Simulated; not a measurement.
# Na5ReO6, r2SCAN: a self-consistent calculation at fixed positions

Program: an electronic-structure code (development build), plane waves with its own PAW datasets. The cell is strained, with displaced atoms. It was generated, and needn't be a real material. It carries a charge of +1 e.

## Input

Lengths are in Å, energies in eV and positions fractional. Keys for the starting density, mixing and convergence are left out.

```yaml
crystal:
  lattice:
    - [2.892918, 4.407564, 0.014804]
    - [2.940902, -4.438821, 0.012471]
    - [2.036977, -0.012447, -5.306841]
  atoms:
    - { symbol: Na, position: [0.667869, 0.312939, 0.999897] }
    - { symbol: Na, position: [0.325173, 0.670841, 0.006996] }
    - { symbol: Na, position: [0.815027, 0.187142, 0.501105] }
    - { symbol: Na, position: [0.161215, 0.81944, 0.501382] }
    - { symbol: Na, position: [0.500624, 0.49786, 0.499941] }
    - { symbol: Re, position: [0.014414, 0.000973, 0.995572] }
    - { symbol: O, position: [0.643311, 0.927766, 0.200101] }
    - { symbol: O, position: [0.070675, 0.351637, 0.784386] }
    - { symbol: O, position: [0.339748, 0.060988, 0.796879] }
    - { symbol: O, position: [0.935577, 0.657521, 0.2104] }
    - { symbol: O, position: [0.797058, 0.83384, 0.794258] }
    - { symbol: O, position: [0.214776, 0.21346, 0.195068] }
kpoints:
  mp_grid: { grid: [4, 4, 4], shift: [0.5, 0.5, 0.5] }
magnetization:
  spin_polarized: false
scf:
  occupations: { method: fermi_dirac, width: 0.1432 }
  lower_state_search: "off"
hamiltonian:
  pseudopotentials: { kind: paw }
  xc: r2scan
total_charge: 1
basis:
  ecutwfc: 500
```

## Result

- Free energy: -21747.3291 eV per cell, -1812.2774 eV per atom (its zero depends on the PAW datasets)
- Energy extrapolated to zero smearing: -21747.1345 eV per cell
- Valence electrons: 95
- k-points at the start of the run: 32
- Spin: not polarised

Electrons near each atom are the smooth valence density's integral over a sphere (radii in Å: Na 1.40, Re 1.40, O 0.95). The spheres may overlap, only waves up to 11 Å⁻¹ are summed, and the values aren't ionic charges.

| Atom | Electrons |
|---|---|
| Na 1 | 8.70 |
| Na 2 | 8.74 |
| Na 3 | 8.42 |
| Na 4 | 8.42 |
| Na 5 | 8.44 |
| Re 6 | 15.28 |
| O 7 | 5.70 |
| O 8 | 5.73 |
| O 9 | 5.87 |
| O 10 | 5.78 |
| O 11 | 5.70 |
| O 12 | 5.68 |

Long-wave Fourier components of the smooth valence density, as the integral over the cell of the density times exp(-iG·r), in electrons:

| h k l | d, Å | Re | Im |
|---|---|---|---|
| 0 0 1 | 5.316 | 13.2 | 0.24 |
| 0 1 0 | 4.664 | 10.6 | -0.69 |
| 1 0 0 | 4.623 | 9.50 | -1.24 |
| 1 -1 0 | 4.423 | 6.34 | -0.44 |
| 0 1 1 | 4.192 | 11.4 | 1.44 |
| 1 0 1 | 4.160 | 7.28 | -0.68 |
| 1 -1 -1 | 3.401 | 5.17 | 0.24 |
| 1 -1 1 | 3.399 | 3.06 | 1.01 |
| 0 1 -1 | 3.075 | 2.63 | -1.86 |
| 1 0 -1 | 3.064 | 0.93 | -2.77 |
| 1 1 1 | 2.876 | -1.49 | 0.66 |
| 1 1 0 | 2.728 | 17.8 | 1.95 |
| 0 1 2 | 2.686 | -3.24 | 0.39 |
| 1 0 2 | 2.677 | -3.97 | 0.59 |

This state isn't known to be the ground state.
